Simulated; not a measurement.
# Ca7N2Tl3, a composed functional: a self-consistent calculation at fixed positions

Program: an electronic-structure code (development build), plane waves with its own PAW datasets. The cell is strained, with displaced atoms. It was generated, and needn't be a real material.

## Input

Lengths are in Å, energies in eV and positions fractional. Keys for the starting density, mixing and convergence are left out.

```yaml
crystal:
  lattice:
    - [5.061463, 0.004034, -0.042586]
    - [2.52054, -12.732067, 0.035165]
    - [0.042412, 0.022255, -4.922207]
  atoms:
    - { symbol: Ca, position: [0.013945, 0.019427, 0.007463] }
    - { symbol: "N", position: [0.130041, 0.798043, 0.003396] }
    - { symbol: "N", position: [0.885978, 0.213167, 0.00185] }
    - { symbol: Ca, position: [0.404501, 0.204266, 0.99307] }
    - { symbol: Ca, position: [0.583214, 0.798961, 0.972145] }
    - { symbol: Ca, position: [0.178077, 0.60534, 0.988717] }
    - { symbol: Ca, position: [0.83797, 0.405276, 0.998159] }
    - { symbol: Tl, position: [0.31015, 0.415284, 0.510439] }
    - { symbol: Tl, position: [0.696634, 0.588108, 0.471029] }
    - { symbol: Tl, position: [0.5082, 0.998798, 0.523806] }
    - { symbol: Ca, position: [0.093217, 0.794931, 0.498176] }
    - { symbol: Ca, position: [0.884086, 0.19617, 0.492756] }
kpoints:
  mp_grid: { grid: [4, 2, 4], shift: [0.0, 0.5, 0.5] }
magnetization:
  spin_polarized: false
scf:
  occupations: { method: fermi_dirac }
  lower_state_search: "off"
hamiltonian:
  pseudopotentials: { kind: paw }
  xc: { exchange: { slater: 0.19, rpw86: 0.81 }, correlation: lda }
basis:
  ecutwfc: 420
```

## Result

- Free energy: -48273.5640 eV per cell, -4022.7970 eV per atom (its zero depends on the PAW datasets)
- Energy extrapolated to zero smearing: -48273.4568 eV per cell
- Valence electrons: 119
- k-points at the start of the run: 16
- Spin: not polarised

Electrons near each atom are the smooth valence density's integral over a sphere (radii in Å: Ca 1.40, N 1.02, Tl 1.40). The spheres may overlap, only waves up to 11 Å⁻¹ are summed, and the values aren't ionic charges.

| Atom | Electrons |
|---|---|
| Ca 1 | 8.46 |
| N 2 | 4.72 |
| N 3 | 4.75 |
| Ca 4 | 8.48 |
| Ca 5 | 8.52 |
| Ca 6 | 8.48 |
| Ca 7 | 8.47 |
| Tl 8 | 11.35 |
| Tl 9 | 11.36 |
| Tl 10 | 11.37 |
| Ca 11 | 8.50 |
| Ca 12 | 8.52 |

Long-wave Fourier components of the smooth valence density, as its integral over the cell times exp(-iG·r), in electrons:

| h k l | d, Å | Re | Im |
|---|---|---|---|
| 0 1 0 | 12.734 | -0.81 | -0.30 |
| 0 2 0 | 6.367 | -0.97 | -2.34 |
| 1 0 0 | 4.965 | 3.54 | -0.34 |
| 1 1 0 | 4.962 | 4.38 | -0.96 |
| 0 0 1 | 4.921 | 1.98 | 1.70 |
| 0 1 -1 | 4.604 | 4.56 | -2.93 |
| 0 1 1 | 4.577 | 4.14 | 0.87 |
| 1 -1 0 | 4.350 | -5.80 | 0.90 |
| 1 2 0 | 4.344 | -0.43 | -1.51 |
| 0 3 0 | 4.245 | -7.45 | -2.78 |
| 0 2 -1 | 3.911 | -11.4 | -0.59 |
| 0 2 1 | 3.877 | -15.9 | -0.70 |
| 1 -2 0 | 3.593 | -13.7 | 2.16 |
| 1 3 0 | 3.587 | -13.9 | -4.22 |

This state isn't known to be the ground state.
